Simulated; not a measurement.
# Tm, PBE: a self-consistent calculation at fixed positions

Program: an electronic-structure code (development build), plane waves with its own PAW datasets. The cell is a known structure type with other elements put in, at an estimated volume. It was generated, and needn't be a real material.

## Input

Lengths are in Å, energies in eV and positions fractional. Keys for the starting density, mixing and convergence are left out.

```yaml
crystal:
  lattice:
    - [0.0, 2.734636, 2.734636]
    - [2.734636, 0.0, 2.734636]
    - [2.734636, 2.734636, 0.0]
  atoms:
    - { symbol: Tm, position: [0.0, 0.0, 0.0] }
kpoints:
  mp_grid: { grid: [6, 6, 6], shift: [0.0, 0.0, 0.0] }
magnetization:
  spin_polarized: false
scf:
  occupations: { method: fermi_dirac }
  lower_state_search: "off"
hamiltonian:
  pseudopotentials: { kind: paw }
  xc: pbe
basis:
  ecutwfc: 420
```

## Result

- Free energy: -12911.4276 eV per cell, -12911.4276 eV per atom (its zero depends on the PAW datasets)
- Energy extrapolated to zero smearing: -12911.2367 eV per cell
- Valence electrons: 23
- k-points at the start of the run: 16
- Spin: not polarised

Electrons near each atom are the smooth valence density's integral over a sphere (radii in Å: Tm 1.40). The spheres may overlap, only waves up to 11 Å⁻¹ are summed, and the values aren't ionic charges.

| Atom | Electrons |
|---|---|
| Tm 1 | 20.82 |

Long-wave Fourier components of the smooth valence density, as its integral over the cell times exp(-iG·r), in electrons:

| h k l | d, Å | Re | Im |
|---|---|---|---|
| 0 0 1 | 3.158 | 16.2 | 0.00 |
| 0 1 0 | 3.158 | 16.2 | 0.00 |
| 1 0 0 | 3.158 | 16.2 | 0.00 |
| 1 1 1 | 3.158 | 16.2 | 0.00 |
| 0 1 1 | 2.735 | 15.0 | 0.00 |
| 1 0 1 | 2.735 | 15.0 | 0.00 |
| 1 1 0 | 2.735 | 15.0 | 0.00 |
| 0 1 -1 | 1.934 | 11.4 | 0.00 |
| 1 0 -1 | 1.934 | 11.4 | 0.00 |
| 1 1 2 | 1.934 | 11.4 | 0.00 |
| 1 2 1 | 1.934 | 11.4 | 0.00 |
| 1 -1 0 | 1.934 | 11.4 | 0.00 |
| 2 1 1 | 1.934 | 11.4 | 0.00 |
| 0 1 2 | 1.649 | 9.41 | 0.00 |

This state isn't known to be the ground state.
